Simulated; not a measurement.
# Mg8In4, a composed functional: a self-consistent calculation at fixed positions

Program: an electronic-structure code (development build), plane waves with its own PAW datasets. The cell is a known structure type with other elements put in, then strained and with its atoms displaced. It was generated, and needn't be a real material.

## Input

Lengths are in Å, energies in eV and positions fractional. Keys for the starting density, mixing and convergence are left out.

```yaml
crystal:
  lattice:
    - [2.96994, 5.697454, 0.139611]
    - [-2.946324, 5.683819, -0.027777]
    - [0.271542, 0.104744, 10.168547]
  atoms:
    - { symbol: Mg, position: [0.022566, 0.007635, 0.021479] }
    - { symbol: Mg, position: [0.97267, 0.031044, 0.512128] }
    - { symbol: Mg, position: [0.876022, 0.790718, 0.222423] }
    - { symbol: Mg, position: [0.144633, 0.675933, 0.769831] }
    - { symbol: Mg, position: [0.394189, 0.834911, 0.241057] }
    - { symbol: Mg, position: [0.183623, 0.122064, 0.734165] }
    - { symbol: Mg, position: [0.786324, 0.356003, 0.239358] }
    - { symbol: Mg, position: [0.639645, 0.192951, 0.772167] }
    - { symbol: In, position: [0.351952, 0.300062, 0.065041] }
    - { symbol: In, position: [0.727489, 0.624995, 0.583059] }
    - { symbol: In, position: [0.318061, 0.36004, 0.416921] }
    - { symbol: In, position: [0.673597, 0.643617, 0.919672] }
kpoints:
  mp_grid: { grid: [4, 4, 2], shift: [0.5, 0.5, 0.5] }
magnetization:
  spin_polarized: false
scf:
  occupations: { method: fermi_dirac, width: 0.0511 }
  lower_state_search: "off"
hamiltonian:
  pseudopotentials: { kind: paw }
  xc: { exchange: b88, correlation: vwn5 }
basis:
  ecutwfc: 420
```

## Result

- Free energy: -38200.7450 eV per cell, -3183.3954 eV per atom (its zero depends on the PAW datasets)
- Energy extrapolated to zero smearing: -38200.7098 eV per cell
- Valence electrons: 132
- k-points at the start of the run: 16
- Spin: not polarised

Electrons near each atom are the smooth valence density's integral over a sphere (radii in Å: Mg 1.40, In 1.40). The spheres may overlap, only waves up to 11 Å⁻¹ are summed, and the values aren't ionic charges.

| Atom | Electrons |
|---|---|
| Mg 1 | 8.87 |
| Mg 2 | 8.79 |
| Mg 3 | 8.81 |
| Mg 4 | 8.83 |
| Mg 5 | 8.86 |
| Mg 6 | 8.80 |
| Mg 7 | 8.88 |
| Mg 8 | 8.83 |
| In 9 | 11.37 |
| In 10 | 11.36 |
| In 11 | 11.34 |
| In 12 | 11.36 |

Long-wave Fourier components of the smooth valence density, as the integral over the cell of the density times exp(-iG·r), in electrons:

| h k l | d, Å | Re | Im |
|---|---|---|---|
| 0 0 1 | 10.155 | 5.08 | 0.46 |
| 1 1 0 | 5.690 | 2.73 | -2.47 |
| 1 0 0 | 5.252 | 4.46 | 3.12 |
| 0 1 0 | 5.237 | -0.46 | -1.87 |
| 0 0 2 | 5.078 | -9.94 | -4.64 |
| 1 1 1 | 5.006 | 2.73 | 2.03 |
| 1 1 -1 | 4.922 | -0.80 | -1.33 |
| 1 0 1 | 4.780 | -5.35 | 2.28 |
| 0 1 -1 | 4.731 | 3.53 | 0.28 |
| 0 1 1 | 4.582 | 2.83 | 3.05 |
| 1 0 -1 | 4.559 | -3.58 | -3.82 |
| 1 1 2 | 3.826 | -7.67 | 2.41 |
| 1 0 2 | 3.761 | 6.18 | -8.04 |
| 1 1 -2 | 3.751 | 4.00 | -0.94 |

This state isn't known to be the ground state.
